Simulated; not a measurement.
# Mn2Sn4, r2SCAN: a self-consistent calculation at fixed positions

Program: an electronic-structure code (development build), plane waves with its own PAW datasets. The cell is strained, with displaced atoms. It was generated, and needn't be a real material.

## Input

Lengths are in Å, energies in eV and positions fractional. Keys for the starting density, mixing and convergence are left out.

```yaml
crystal:
  lattice:
    - [-0.021748, 0.079537, 5.481766]
    - [3.274794, -3.322097, 2.678842]
    - [3.362894, 3.388448, -2.705485]
  atoms:
    - { symbol: Mn, position: [0.261926, 0.953548, 0.973545] }
    - { symbol: Mn, position: [0.732996, 0.080994, 0.000357] }
    - { symbol: Sn, position: [0.629642, 0.535517, 0.820262] }
    - { symbol: Sn, position: [0.10241, 0.185909, 0.42969] }
    - { symbol: Sn, position: [0.398316, 0.483023, 0.178698] }
    - { symbol: Sn, position: [0.793968, 0.832917, 0.485387] }
kpoints:
  mp_grid: { grid: [4, 4, 4], shift: [0.0, 0.5, 0.5] }
magnetization:
  spin_polarized: false
scf:
  occupations: { method: fermi_dirac }
  lower_state_search: "off"
hamiltonian:
  pseudopotentials: { kind: paw }
  xc: r2scan
basis:
  ecutwfc: 500
```

## Result

- Free energy: -31958.4265 eV per cell, -5326.4044 eV per atom (its zero depends on the PAW datasets)
- Energy extrapolated to zero smearing: -31958.3136 eV per cell
- Valence electrons: 86
- k-points at the start of the run: 32
- Spin: not polarised

Electrons near each atom are the smooth valence density's integral over a sphere (radii in Å: Mn 1.40, Sn 1.40). The spheres may overlap, only waves up to 11 Å⁻¹ are summed, and the values aren't ionic charges.

| Atom | Electrons |
|---|---|
| Mn 1 | 14.50 |
| Mn 2 | 14.71 |
| Sn 3 | 12.35 |
| Sn 4 | 12.32 |
| Sn 5 | 12.38 |
| Sn 6 | 12.22 |

Long-wave Fourier components of the smooth valence density, as its integral over the cell times exp(-iG·r), in electrons:

| h k l | d, Å | Re | Im |
|---|---|---|---|
| 0 0 1 | 4.793 | 14.2 | -3.57 |
| 0 1 0 | 4.698 | 11.6 | -1.89 |
| 1 0 0 | 4.325 | -6.65 | 5.11 |
| 1 0 -1 | 4.243 | -7.19 | -0.71 |
| 1 1 0 | 4.208 | 10.7 | -5.21 |
| 1 1 -1 | 4.205 | 9.68 | 0.38 |
| 0 1 -1 | 3.393 | 11.2 | -2.07 |
| 0 1 1 | 3.318 | -0.83 | -2.19 |
| 2 1 -1 | 2.740 | 8.43 | 4.67 |
| 1 0 1 | 2.688 | -22.2 | -4.59 |
| 1 -1 0 | 2.663 | 16.6 | 3.96 |
| 1 1 1 | 2.640 | 25.5 | 0.25 |
| 1 1 -2 | 2.638 | -22.2 | 4.41 |
| 1 0 -2 | 2.629 | 12.7 | -1.34 |

This state isn't known to be the ground state.
